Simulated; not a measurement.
# Ga4O6, r2SCAN: a self-consistent calculation at fixed positions

Program: an electronic-structure code (development build), plane waves with its own PAW datasets. The cell is a slab in vacuum. It was generated, and needn't be a real material.

## Input

Lengths are in Å, energies in eV and positions fractional. Keys for the starting density, mixing and convergence are left out.

```yaml
crystal:
  lattice:
    - [5.649103, 0.0, 0.0]
    - [1.487782, -6.366622, 0.0]
    - [0.0, 0.0, 11.001403]
  atoms:
    - { symbol: Ga, position: [0.193796, 0.073536, 0.2423] }
    - { symbol: Ga, position: [0.794782, 0.746749, 0.191475] }
    - { symbol: Ga, position: [0.68221, 0.263694, 0.125092] }
    - { symbol: Ga, position: [0.322346, 0.653226, 0.039392] }
    - { symbol: O, position: [0.884848, 0.329318, 0.001381] }
    - { symbol: O, position: [0.104161, 0.580734, 0.167694] }
    - { symbol: O, position: [0.442178, 0.345251, 0.000383] }
    - { symbol: O, position: [0.549471, 0.574691, 0.167856] }
    - { symbol: O, position: [0.73286, 0.958959, 0.08341] }
    - { symbol: O, position: [0.250508, 0.969236, 0.086427] }
kpoints:
  mp_grid: { grid: [3, 3, 1], shift: [0.5, 0.0, 0.0] }
magnetization:
  spin_polarized: false
scf:
  occupations: { method: fermi_dirac, width: 0.0307 }
  lower_state_search: "off"
hamiltonian:
  pseudopotentials: { kind: paw }
  xc: r2scan
basis:
  ecutwfc: 500
```

## Result

- Free energy: -18560.8035 eV per cell, -1856.0803 eV per atom (its zero depends on the PAW datasets)
- Energy extrapolated to zero smearing: -18560.7841 eV per cell
- Valence electrons: 88
- k-points at the start of the run: 5
- Spin: not polarised

Electrons near each atom are the smooth valence density's integral over a sphere (radii in Å: Ga 1.40, O 0.95). The spheres may overlap, only waves up to 11 Å⁻¹ are summed, and the values aren't ionic charges.

| Atom | Electrons |
|---|---|
| Ga 1 | 11.94 |
| Ga 2 | 12.62 |
| Ga 3 | 12.49 |
| Ga 4 | 12.21 |
| O 5 | 5.33 |
| O 6 | 5.59 |
| O 7 | 5.47 |
| O 8 | 5.67 |
| O 9 | 5.58 |
| O 10 | 5.54 |

Long-wave Fourier components of the smooth valence density, as its integral over the cell times exp(-iG·r), in electrons:

| h k l | d, Å | Re | Im |
|---|---|---|---|
| 0 0 1 | 11.001 | 54.0 | -52.2 |
| 0 1 0 | 6.367 | -2.33 | 2.30 |
| 0 1 1 | 5.510 | -1.89 | -4.42 |
| 0 1 -1 | 5.510 | -13.4 | 4.34 |
| 1 0 0 | 5.501 | -4.93 | 0.16 |
| 0 0 2 | 5.501 | 1.12 | -44.7 |
| 1 0 1 | 4.920 | -6.11 | 0.55 |
| 1 0 -1 | 4.920 | -10.7 | 3.10 |
| 1 1 0 | 4.729 | 12.3 | -1.93 |
| 1 1 1 | 4.344 | 11.2 | 4.82 |
| 1 1 -1 | 4.344 | 19.9 | 4.98 |
| 0 1 2 | 4.162 | -3.02 | -3.91 |
| 0 1 -2 | 4.162 | -16.6 | -7.99 |
| 1 0 2 | 3.890 | -1.11 | 2.18 |

This state isn't known to be the ground state.
